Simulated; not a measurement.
# Cs2Se4Ag6, a composed functional: a self-consistent calculation at fixed positions

Program: an electronic-structure code (development build), plane waves with its own PAW datasets. The cell is a known structure type with other elements put in, at an estimated volume. It was generated, and needn't be a real material.

## Input

Lengths are in Å, energies in eV and positions fractional. Keys for the starting density, mixing and convergence are left out.

```yaml
crystal:
  lattice:
    - [0.0, 4.441192, 0.0]
    - [8.304772, -2.220596, 0.0]
    - [3.603034, 0.0, -8.488201]
  atoms:
    - { symbol: Cs, position: [0.1356, 0.2712, 0.9572] }
    - { symbol: Cs, position: [0.8644, 0.7288, 0.0428] }
    - { symbol: Se, position: [0.1924, 0.3848, 0.3167] }
    - { symbol: Se, position: [0.8076, 0.6152, 0.6833] }
    - { symbol: Ag, position: [0.5954, 0.1908, 0.3527] }
    - { symbol: Ag, position: [0.4046, 0.8092, 0.6473] }
    - { symbol: Ag, position: [0.6886, 0.3772, 0.5752] }
    - { symbol: Ag, position: [0.3114, 0.6228, 0.4248] }
    - { symbol: Ag, position: [0.0564, 0.1128, 0.6028] }
    - { symbol: Ag, position: [0.9436, 0.8872, 0.3972] }
    - { symbol: Se, position: [0.5215, 0.043, 0.7658] }
    - { symbol: Se, position: [0.4785, 0.957, 0.2342] }
kpoints:
  mp_grid: { grid: [4, 3, 2], shift: [0.5, 0.0, 0.0] }
magnetization:
  spin_polarized: false
scf:
  occupations: { method: cold, width: 0.01 }
  lower_state_search: "off"
hamiltonian:
  pseudopotentials: { kind: paw }
  xc: { exchange: rpw86, correlation: lda }
basis:
  ecutwfc: 420
```

## Result

- Free energy: -79885.6638 eV per cell, -6657.1386 eV per atom (its zero depends on the PAW datasets)
- Energy extrapolated to zero smearing: -79885.6638 eV per cell
- Valence electrons: 196
- k-points at the start of the run: 12
- Spin: not polarised

Electrons near each atom are the smooth valence density's integral over a sphere (radii in Å: Cs 1.40, Se 1.40, Ag 1.40). The spheres may overlap, only waves up to 11 Å⁻¹ are summed, and the values aren't ionic charges.

| Atom | Electrons |
|---|---|
| Cs 1 | 6.71 |
| Cs 2 | 6.71 |
| Se 3 | 15.08 |
| Se 4 | 15.08 |
| Ag 5 | 18.08 |
| Ag 6 | 18.08 |
| Ag 7 | 18.09 |
| Ag 8 | 18.09 |
| Ag 9 | 18.10 |
| Ag 10 | 18.10 |
| Se 11 | 15.14 |
| Se 12 | 15.14 |

Long-wave Fourier components of the smooth valence density, as its integral over the cell times exp(-iG·r), in electrons:

| h k l | d, Å | Re | Im |
|---|---|---|---|
| 0 0 1 | 8.488 | -76.8 | 0.00 |
| 0 1 0 | 7.645 | 18.9 | 0.00 |
| 0 1 1 | 7.265 | -3.98 | 0.00 |
| 0 1 -1 | 4.821 | 11.1 | 0.00 |
| 0 1 2 | 4.539 | -12.1 | 0.00 |
| 1 0 0 | 4.265 | -18.2 | 0.00 |
| 1 -1 0 | 4.265 | -18.2 | 0.00 |
| 0 0 2 | 4.244 | -16.9 | 0.00 |
| 0 2 1 | 4.144 | 24.8 | 0.00 |
| 1 0 1 | 3.989 | -14.1 | 0.00 |
| 1 -1 -1 | 3.989 | -14.1 | 0.00 |
| 0 2 0 | 3.822 | -0.11 | 0.00 |
| 1 0 -1 | 3.655 | 17.4 | 0.00 |
| 1 -1 1 | 3.655 | 17.4 | 0.00 |

This state isn't known to be the ground state.
